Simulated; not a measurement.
# KF2, HSE06: a self-consistent calculation at fixed positions

Program: an electronic-structure code (development build), plane waves with its own PAW datasets. The cell is a known structure type with other elements put in, at an estimated volume. It was generated, and needn't be a real material.

## Input

Lengths are in Å, energies in eV and positions fractional. Keys for the starting density, mixing and convergence are left out.

```yaml
crystal:
  lattice:
    - [0.0, 2.97268, 2.97268]
    - [2.97268, 0.0, 2.97268]
    - [2.97268, 2.97268, 0.0]
  atoms:
    - { symbol: K, position: [0.0, 0.0, 0.0] }
    - { symbol: F, position: [0.25, 0.25, 0.25] }
    - { symbol: F, position: [0.75, 0.75, 0.75] }
kpoints:
  mp_grid: { grid: [3, 3, 3], shift: [0, 0, 0] }
magnetization:
  spin_polarized: false
scf:
  occupations: { method: fermi_dirac }
hamiltonian:
  pseudopotentials: { kind: paw }
  xc: hse06
basis:
  ecutwfc: 420
```

## Result

The hybrid ran on the mesh above. Its free energy and density were then corrected to a 5×5×5 mesh, by adding the change that a PBE run showed between the two meshes.

- Free energy: -3152.8560 eV per cell, -1050.9520 eV per atom (its zero depends on the PAW datasets)
- Valence electrons: 23
- k-points at the start of the run: 4
- Spin: not polarised

Electrons near each atom are the smooth valence density's integral over a sphere (radii in Å: K 1.40, F 0.96). The spheres may overlap, only waves up to 11 Å⁻¹ are summed, and the values aren't ionic charges.

| Atom | Electrons |
|---|---|
| K 1 | 7.91 |
| F 2 | 6.52 |
| F 3 | 6.52 |

Long-wave Fourier components of the smooth valence density, as its integral over the cell times exp(-iG·r), in electrons:

| h k l | d, Å | Re | Im |
|---|---|---|---|
| 0 0 1 | 3.433 | 5.69 | 0.00 |
| 0 1 0 | 3.433 | 5.69 | 0.00 |
| 1 0 0 | 3.433 | 5.69 | 0.00 |
| 1 1 1 | 3.433 | 5.69 | 0.00 |
| 0 1 1 | 2.973 | -5.80 | 0.00 |
| 1 0 1 | 2.973 | -5.80 | 0.00 |
| 1 1 0 | 2.973 | -5.80 | 0.00 |
| 1 2 1 | 2.102 | 11.5 | 0.00 |
| 2 1 1 | 2.102 | 11.5 | 0.00 |
| 0 1 -1 | 2.102 | 11.5 | 0.00 |
| 1 0 -1 | 2.102 | 11.5 | 0.00 |
| 1 1 2 | 2.102 | 11.5 | 0.00 |
| 1 -1 0 | 2.102 | 11.5 | 0.00 |
| 0 1 2 | 1.793 | 2.33 | 0.00 |

A later search on this cell and these settings reached a state 53 meV per atom lower, so the state above isn't the ground state.
